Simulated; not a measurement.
# Ge2Zn2Na4, r2SCAN: a self-consistent calculation at fixed positions

Program: an electronic-structure code (development build), plane waves with its own PAW datasets. The cell is strained, with displaced atoms. It was generated, and needn't be a real material.

## Input

Lengths are in Å, energies in eV and positions fractional. Keys for the starting density, mixing and convergence are left out.

```yaml
crystal:
  lattice:
    - [4.546676, 3.674386, 0.030949]
    - [4.557296, -3.687543, -0.000675]
    - [-0.018114, -0.023443, -5.543302]
  atoms:
    - { symbol: Ge, position: [0.749434, 0.231218, 0.766134] }
    - { symbol: Ge, position: [0.231563, 0.769539, 0.222271] }
    - { symbol: Zn, position: [0.489165, 0.495799, 0.011351] }
    - { symbol: Zn, position: [0.466062, 0.514162, 0.515129] }
    - { symbol: Na, position: [0.285024, 0.067772, 0.79508] }
    - { symbol: Na, position: [0.704753, 0.002235, 0.179012] }
    - { symbol: Na, position: [0.062555, 0.267328, 0.275446] }
    - { symbol: Na, position: [0.943525, 0.673507, 0.723803] }
kpoints:
  mp_grid: { grid: [3, 3, 3], shift: [0.5, 0.0, 0.5] }
magnetization:
  spin_polarized: false
scf:
  occupations: { method: cold, width: 0.0541 }
  lower_state_search: "off"
hamiltonian:
  pseudopotentials: { kind: paw }
  xc: r2scan
basis:
  ecutwfc: 500
```

## Result

- Free energy: -21212.6174 eV per cell, -2651.5772 eV per atom (its zero depends on the PAW datasets)
- Energy extrapolated to zero smearing: -21212.6174 eV per cell
- Valence electrons: 88
- k-points at the start of the run: 14
- Spin: not polarised

Electrons near each atom are the smooth valence density's integral over a sphere (radii in Å: Ge 1.40, Zn 1.40, Na 1.40). The spheres may overlap, only waves up to 11 Å⁻¹ are summed, and the values aren't ionic charges.

| Atom | Electrons |
|---|---|
| Ge 1 | 12.99 |
| Ge 2 | 13.02 |
| Zn 3 | 11.38 |
| Zn 4 | 11.21 |
| Na 5 | 8.27 |
| Na 6 | 8.31 |
| Na 7 | 8.25 |
| Na 8 | 8.24 |

Long-wave Fourier components of the smooth valence density, as its integral over the cell times exp(-iG·r), in electrons:

| h k l | d, Å | Re | Im |
|---|---|---|---|
| 0 1 0 | 5.732 | -7.58 | -3.61 |
| 1 0 0 | 5.716 | -8.79 | -3.29 |
| 0 0 1 | 5.543 | 6.57 | 0.84 |
| 1 1 0 | 4.552 | 27.6 | 3.26 |
| 1 0 -1 | 4.001 | 10.7 | 2.78 |
| 0 1 1 | 3.990 | 17.3 | -4.14 |
| 0 1 -1 | 3.980 | -5.28 | 1.90 |
| 1 0 1 | 3.958 | -17.6 | 0.54 |
| 1 -1 0 | 3.681 | -2.81 | 1.41 |
| 1 1 -1 | 3.529 | 3.00 | 5.37 |
| 1 1 1 | 3.506 | 1.72 | -2.53 |
| 1 -1 -1 | 3.079 | -24.4 | -1.73 |
| 1 -1 1 | 3.054 | 18.5 | -1.22 |
| 0 2 0 | 2.866 | -1.19 | -9.96 |

This state isn't known to be the ground state.
